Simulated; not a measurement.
# Na8, PBE: a self-consistent calculation at fixed positions

Program: an electronic-structure code (development build), plane waves with its own PAW datasets. The cell is disordered. It was generated, and needn't be a real material.

## Input

Lengths are in Å, energies in eV and positions fractional. Keys for the starting density, mixing and convergence are left out.

```yaml
crystal:
  lattice:
    - [8.173696, -0.038495, 0.817344]
    - [-1.179802, 6.064844, -0.591167]
    - [0.375478, 0.985852, 6.198218]
  atoms:
    - { symbol: Na, position: [0.787581, 0.911431, 0.67297] }
    - { symbol: Na, position: [0.631236, 0.375367, 0.586028] }
    - { symbol: Na, position: [0.779448, 0.2634, 0.073953] }
    - { symbol: Na, position: [0.973047, 0.830883, 0.163505] }
    - { symbol: Na, position: [0.426904, 0.775763, 0.454418] }
    - { symbol: Na, position: [0.395163, 0.968775, 0.953512] }
    - { symbol: Na, position: [0.05523, 0.401819, 0.473476] }
    - { symbol: Na, position: [0.221222, 0.422347, 0.938578] }
kpoints:
  mp_grid: { grid: [3, 3, 3], shift: [0.0, 0.5, 0.5] }
magnetization:
  spin_polarized: false
scf:
  occupations: { method: fermi_dirac }
  lower_state_search: "off"
hamiltonian:
  pseudopotentials: { kind: paw }
  xc: pbe
basis:
  ecutwfc: 420
```

## Result

- Free energy: -11890.5120 eV per cell, -1486.3140 eV per atom (its zero depends on the PAW datasets)
- Energy extrapolated to zero smearing: -11890.4393 eV per cell
- Valence electrons: 72
- k-points at the start of the run: 14
- Spin: not polarised

Electrons near each atom are the smooth valence density's integral over a sphere (radii in Å: Na 1.40). The spheres may overlap, only waves up to 11 Å⁻¹ are summed, and the values aren't ionic charges.

| Atom | Electrons |
|---|---|
| Na 1 | 8.24 |
| Na 2 | 8.25 |
| Na 3 | 8.24 |
| Na 4 | 8.22 |
| Na 5 | 8.23 |
| Na 6 | 8.25 |
| Na 7 | 8.23 |
| Na 8 | 8.23 |

Long-wave Fourier components of the smooth valence density, as its integral over the cell times exp(-iG·r), in electrons:

| h k l | d, Å | Re | Im |
|---|---|---|---|
| 1 0 0 | 7.926 | 1.34 | 4.05 |
| 0 0 1 | 6.188 | 0.21 | 2.54 |
| 0 1 0 | 6.056 | -0.12 | -1.35 |
| 1 -1 0 | 5.401 | -11.4 | 9.23 |
| 1 0 1 | 5.338 | 1.58 | -15.7 |
| 0 1 1 | 4.519 | 12.6 | -4.95 |
| 1 0 -1 | 4.519 | 5.89 | 2.13 |
| 1 1 0 | 4.382 | 0.27 | 2.94 |
| 0 1 -1 | 4.160 | 4.86 | -5.58 |
| 1 -1 1 | 4.157 | -6.78 | -2.07 |
| 1 -1 -1 | 3.986 | 1.99 | -11.3 |
| 2 0 0 | 3.963 | -1.94 | 6.68 |
| 1 1 1 | 3.868 | -5.27 | 1.50 |
| 2 -1 0 | 3.698 | 19.6 | 8.18 |

This state isn't known to be the ground state.
